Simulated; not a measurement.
# Mg2Fe4O8, PBE +U: a self-consistent calculation at fixed positions

Program: an electronic-structure code (development build), plane waves with its own PAW datasets. The cell is strained, with displaced atoms. It was generated, and needn't be a real material.

## Input

Lengths are in Å, energies in eV and positions fractional. Keys for the starting density, mixing and convergence are left out.

```yaml
crystal:
  lattice:
    - [0.013546, 4.079912, 3.923259]
    - [4.213091, -0.002255, 3.93906]
    - [4.237757, 4.120379, -0.026922]
  symmetry: { detect: false, time_reversal: true }
  atoms:
    - { symbol: Mg, position: [0.992437, 0.001841, 0.993904] }
    - { symbol: Mg, position: [0.255539, 0.244934, 0.246297] }
    - { symbol: Fe, position: [0.633713, 0.622395, 0.615136], spin: 4.0 }
    - { symbol: Fe, position: [0.115981, 0.632841, 0.633649], spin: 4.0 }
    - { symbol: Fe, position: [0.626088, 0.620385, 0.121978], spin: 4.0 }
    - { symbol: Fe, position: [0.62025, 0.127659, 0.620966], spin: 4.0 }
    - { symbol: O, position: [0.378285, 0.396061, 0.354747] }
    - { symbol: O, position: [0.386985, 0.876051, 0.873385] }
    - { symbol: O, position: [0.378336, 0.368349, 0.889151] }
    - { symbol: O, position: [0.873388, 0.381892, 0.873524] }
    - { symbol: O, position: [0.882196, 0.376035, 0.372737] }
    - { symbol: O, position: [0.886953, 0.873047, 0.869521] }
    - { symbol: O, position: [0.380925, 0.880012, 0.372264] }
    - { symbol: O, position: [0.883907, 0.856542, 0.384389] }
kpoints:
  mp_grid: { grid: [4, 4, 4], shift: [0.5, 0.0, 0.0] }
magnetization:
  spin_polarized: true
scf:
  occupations: { method: fermi_dirac, width: 0.0258 }
  lower_state_search: standard
hamiltonian:
  pseudopotentials: { kind: paw }
  xc: pbe
  hubbard:
    projectors: all-electron-ortho-atomic
    sites: [{ species: Fe, l: d, u_eff: 5.89 }]
basis:
  ecutwfc: 420
```

## Result

- Free energy: -26299.0955 eV per cell, -1878.5068 eV per atom (its zero depends on the PAW datasets)
- Energy extrapolated to zero smearing: -26299.0955 eV per cell
- Valence electrons: 132
- k-points at the start of the run: 32
- Spin: collinear
- Total spin moment of the cell: about 10.0 μB

Electrons near each atom are the smooth valence density's integral over a sphere (radii in Å: Mg 1.40, Fe 1.40, O 0.95). The spheres may overlap, only waves up to 11 Å⁻¹ are summed, and the values aren't ionic charges. The spin moments are the program's own, from other spheres that don't overlap.

| Atom | Electrons | Spin moment, μB |
|---|---|---|
| Mg 1 | 11.24 | 0.00 |
| Mg 2 | 11.87 | 0.01 |
| Fe 3 | 15.86 | 3.88 |
| Fe 4 | 15.83 | 3.90 |
| Fe 5 | 15.94 | -3.83 |
| Fe 6 | 15.69 | 3.86 |
| O 7 | 5.82 | 0.04 |
| O 8 | 5.81 | 0.10 |
| O 9 | 5.80 | 0.27 |
| O 10 | 5.83 | 0.11 |
| O 11 | 5.81 | 0.10 |
| O 12 | 5.84 | 0.11 |
| O 13 | 5.82 | 0.11 |
| O 14 | 5.81 | 0.31 |

Long-wave Fourier components of the smooth valence density, as its integral over the cell times exp(-iG·r), in electrons:

| h k l | d, Å | Re | Im |
|---|---|---|---|
| 0 0 1 | 4.751 | -9.96 | 10.3 |
| 0 1 0 | 4.714 | -11.3 | 11.2 |
| 1 1 1 | 4.708 | -10.4 | -9.71 |
| 1 0 0 | 4.688 | -9.98 | 11.7 |
| 0 1 1 | 4.218 | -1.55 | -0.12 |
| 1 0 1 | 4.101 | -1.46 | 0.84 |
| 1 1 0 | 3.944 | -1.01 | 0.27 |
| 1 1 2 | 2.954 | 14.1 | -1.03 |
| 1 -1 0 | 2.927 | 14.0 | -3.59 |
| 1 0 -1 | 2.885 | 14.0 | -3.56 |
| 1 2 1 | 2.877 | 13.9 | 1.16 |
| 0 1 -1 | 2.858 | 13.9 | -2.69 |
| 2 1 1 | 2.828 | 13.9 | 2.67 |
| 0 1 2 | 2.532 | 19.7 | 20.9 |

This state isn't known to be the ground state.
